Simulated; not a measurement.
# O4In2Ag2, a composed functional: a self-consistent calculation at fixed positions

Program: an electronic-structure code (development build), plane waves with its own PAW datasets. The cell matches entry 1509396 of the Crystallography Open Database, at 0.965 times its volume per atom.

## Input

Lengths are in Å, energies in eV and positions fractional. Keys for the starting density, mixing and convergence are left out.

```yaml
crystal:
  lattice:
    - [3.3137863, 0.0, 0.0]
    - [-1.65689315, 2.86981998, 0.0]
    - [0.0, 0.0, 12.54554229]
  atoms:
    - { symbol: O, position: [0.3333, 0.6667, 0.0851] }
    - { symbol: O, position: [0.6666, 0.3333, 0.5851] }
    - { symbol: O, position: [0.3333, 0.6667, 0.4149] }
    - { symbol: O, position: [0.6667, 0.3334, 0.9149] }
    - { symbol: In, position: [0.0, 0.0, 0.0] }
    - { symbol: In, position: [0.0, 0.0, 0.5] }
    - { symbol: Ag, position: [0.3333, 0.6667, 0.25] }
    - { symbol: Ag, position: [0.6666, 0.3333, 0.75] }
kpoints:
  mp_grid: { grid: [6, 6, 2], shift: [0.0, 0.0, 0.5] }
magnetization:
  spin_polarized: false
scf:
  occupations: { method: fermi_dirac }
  lower_state_search: "off"
hamiltonian:
  pseudopotentials: { kind: paw }
  xc: { exchange: r2scan, correlation: pbe }
basis:
  ecutwfc: 500
```

## Result

- Free energy: -28704.4604 eV per cell, -3588.0576 eV per atom (its zero depends on the PAW datasets)
- Energy extrapolated to zero smearing: -28704.4599 eV per cell
- Valence electrons: 88
- k-points at the start of the run: 36
- Spin: not polarised

Electrons near each atom are the smooth valence density's integral over a sphere (radii in Å: O 0.95, In 1.40, Ag 1.40). The spheres may overlap, only waves up to 11 Å⁻¹ are summed, and the values aren't ionic charges.

| Atom | Electrons |
|---|---|
| O 1 | 5.73 |
| O 2 | 5.73 |
| O 3 | 5.73 |
| O 4 | 5.73 |
| In 5 | 11.55 |
| In 6 | 11.55 |
| Ag 7 | 18.11 |
| Ag 8 | 18.11 |

Long-wave Fourier components of the smooth valence density, as the integral over the cell of the density times exp(-iG·r), in electrons:

| h k l | d, Å | Re | Im |
|---|---|---|---|
| 0 0 2 | 6.273 | -1.08 | 0.00 |
| 0 0 4 | 3.136 | 31.8 | 0.00 |
| 1 0 0 | 2.870 | -6.54 | -0.01 |
| 1 -1 0 | 2.870 | -6.54 | -0.01 |
| 0 1 0 | 2.870 | -6.54 | 0.00 |
| 1 0 1 | 2.798 | -28.3 | -0.01 |
| 1 0 -1 | 2.798 | 28.3 | 0.01 |
| 1 -1 1 | 2.798 | 28.3 | 0.01 |
| 1 -1 -1 | 2.798 | -28.3 | -0.01 |
| 0 1 1 | 2.798 | 28.3 | 0.00 |
| 0 1 -1 | 2.798 | -28.3 | 0.00 |
| 1 0 2 | 2.610 | 20.7 | 0.00 |
| 1 0 -2 | 2.610 | 20.7 | 0.00 |
| 1 -1 2 | 2.610 | 20.7 | 0.00 |

This state isn't known to be the ground state.
